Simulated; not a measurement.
# PtCoF6, PBE: a self-consistent calculation at fixed positions

Program: an electronic-structure code (development build), plane waves with its own PAW datasets. The cell is strained, with displaced atoms. It was generated, and needn't be a real material.

## Input

Lengths are in Å, energies in eV and positions fractional. Keys for the starting density, mixing and convergence are left out.

```yaml
crystal:
  lattice:
    - [4.878274, -0.026065, 0.128072]
    - [-2.461711, 4.163867, -0.130777]
    - [0.13296, -2.838171, 4.613749]
  atoms:
    - { symbol: Pt, position: [0.99353, 0.984159, 0.990344] }
    - { symbol: Co, position: [0.50201, 0.004616, 0.506692] }
    - { symbol: F, position: [0.234401, 0.891484, 0.754819] }
    - { symbol: F, position: [0.865844, 0.110117, 0.749128] }
    - { symbol: F, position: [0.620741, 0.488226, 0.742889] }
    - { symbol: F, position: [0.769635, 0.128396, 0.237826] }
    - { symbol: F, position: [0.119053, 0.888593, 0.2663] }
    - { symbol: F, position: [0.366742, 0.511505, 0.248187] }
kpoints:
  mp_grid: { grid: [5, 5, 4], shift: [0.0, 0.0, 0.5] }
magnetization:
  spin_polarized: false
scf:
  occupations: { method: fermi_dirac }
  lower_state_search: "off"
hamiltonian:
  pseudopotentials: { kind: paw }
  xc: pbe
basis:
  ecutwfc: 420
```

## Result

- Free energy: -22492.0425 eV per cell, -2811.5053 eV per atom (its zero depends on the PAW datasets)
- Energy extrapolated to zero smearing: -22491.9654 eV per cell
- Valence electrons: 77
- k-points at the start of the run: 50
- Spin: not polarised

Electrons near each atom are the smooth valence density's integral over a sphere (radii in Å: Pt 1.40, Co 1.39, F 0.96). The spheres may overlap, only waves up to 11 Å⁻¹ are summed, and the values aren't ionic charges.

| Atom | Electrons |
|---|---|
| Pt 1 | 18.44 |
| Co 2 | 17.56 |
| F 3 | 6.92 |
| F 4 | 6.75 |
| F 5 | 6.83 |
| F 6 | 6.85 |
| F 7 | 6.72 |
| F 8 | 6.78 |

Long-wave Fourier components of the smooth valence density, as the integral over the cell of the density times exp(-iG·r), in electrons:

| h k l | d, Å | Re | Im |
|---|---|---|---|
| 0 0 1 | 4.563 | -0.83 | 1.44 |
| 1 0 0 | 4.034 | 0.47 | 0.75 |
| 0 1 -1 | 4.006 | -1.26 | -0.85 |
| 1 -1 0 | 3.965 | 0.60 | -0.99 |
| 1 -1 1 | 3.693 | 32.0 | 0.98 |
| 1 0 -1 | 3.526 | 30.1 | 1.42 |
| 0 1 0 | 3.500 | 31.0 | 0.30 |
| 1 0 1 | 2.687 | 16.6 | -0.03 |
| 0 1 -2 | 2.681 | 17.7 | -0.11 |
| 1 -1 -1 | 2.582 | 14.3 | 0.18 |
| 2 -1 0 | 2.437 | 6.13 | -0.90 |
| 1 -2 1 | 2.416 | 5.82 | -1.06 |
| 1 1 -1 | 2.396 | 7.71 | 1.20 |
| 1 -1 2 | 2.363 | -2.26 | 1.27 |

This state isn't known to be the ground state. Spin polarisation was switched off, and a magnetic state may lie much lower.
